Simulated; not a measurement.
# O6Cr2Li2, r2SCAN +U: a self-consistent calculation at fixed positions

Program: an electronic-structure code (development build), plane waves with its own PAW datasets. The cell is a known structure type with other elements put in, at an estimated volume. It was generated, and needn't be a real material.

## Input

Lengths are in Å, energies in eV and positions fractional. Keys for the starting density, mixing and convergence are left out.

```yaml
crystal:
  lattice:
    - [5.042254, 0.0, 0.0]
    - [-2.521127, 4.366725, 0.0]
    - [0.0, -2.911147, 4.415893]
  atoms:
    - { symbol: O, position: [0.1243, 0.4999, 0.2499] }
    - { symbol: O, position: [0.75, 0.8743, 0.2499] }
    - { symbol: O, position: [0.3756, 0.1256, 0.2499] }
    - { symbol: O, position: [0.25, 0.1256, 0.7499] }
    - { symbol: O, position: [0.8756, 0.4999, 0.7499] }
    - { symbol: O, position: [0.6243, 0.8743, 0.7499] }
    - { symbol: Cr, position: [0.0, 0.0, 0.0] }
    - { symbol: Cr, position: [0.5, 0.0, 0.5] }
    - { symbol: Li, position: [0.25, 0.5, 0.75] }
    - { symbol: Li, position: [0.75, 0.5, 0.25] }
kpoints:
  mp_grid: { grid: [4, 5, 4], shift: [0.5, 0.0, 0.5] }
magnetization:
  spin_polarized: true
scf:
  occupations: { method: fermi_dirac, width: 0.0348 }
hamiltonian:
  pseudopotentials: { kind: paw }
  xc: r2scan
  hubbard:
    projectors: all-electron-ortho-atomic
    sites:
      - { species: Cr, l: d, u_eff: 6.06 }
      - { species: O, l: p, u_eff: 0.0 }
    v: [{ species: [Cr, O], l: [d, p], v: 1.1, r_cut: 2.32 }]
total_charge: 1
basis:
  ecutwfc: 500
```

## Result

- Free energy: -10589.2021 eV per cell, -1058.9202 eV per atom (its zero depends on the PAW datasets)
- Energy extrapolated to zero smearing: -10589.1970 eV per cell
- Valence electrons: 69
- k-points at the start of the run: 40
- Spin: collinear
- Total spin moment of the cell: about 1.0 μB

Electrons near each atom are the smooth valence density's integral over a sphere (radii in Å: O 0.95, Cr 1.40, Li 1.40). The spheres may overlap, only waves up to 11 Å⁻¹ are summed, and the values aren't ionic charges. The spin moments are the program's own, from other spheres that don't overlap.

| Atom | Electrons | Spin moment, μB |
|---|---|---|
| O 1 | 5.56 | -0.66 |
| O 2 | 5.56 | -0.66 |
| O 3 | 5.56 | -0.65 |
| O 4 | 5.56 | -0.66 |
| O 5 | 5.56 | -0.66 |
| O 6 | 5.56 | -0.65 |
| Cr 7 | 14.25 | 2.22 |
| Cr 8 | 14.25 | 2.22 |
| Li 9 | 3.68 | 0.01 |
| Li 10 | 3.68 | 0.01 |

Long-wave Fourier components of the smooth valence density, as its integral over the cell times exp(-iG·r), in electrons:

| h k l | d, Å | Re | Im |
|---|---|---|---|
| 0 1 0 | 3.646 | 20.3 | 0.00 |
| 1 0 -1 | 3.646 | 20.3 | 0.00 |
| 1 -1 1 | 3.646 | 20.3 | 0.00 |
| 0 1 -2 | 2.639 | 17.3 | 0.01 |
| 1 0 1 | 2.639 | 17.3 | -0.01 |
| 1 -1 -1 | 2.639 | 17.3 | 0.01 |
| 1 1 -1 | 2.521 | 8.60 | 0.00 |
| 1 -2 1 | 2.521 | 8.59 | 0.00 |
| 2 -1 0 | 2.521 | 8.60 | 0.00 |
| 0 0 2 | 2.208 | -9.44 | -0.03 |
| 1 1 -2 | 2.189 | 16.1 | -0.01 |
| 1 -2 2 | 2.189 | -16.1 | -0.01 |
| 2 -1 1 | 2.189 | 16.1 | 0.01 |
| 2 -1 -1 | 2.189 | -16.1 | 0.01 |

This state isn't known to be the ground state.
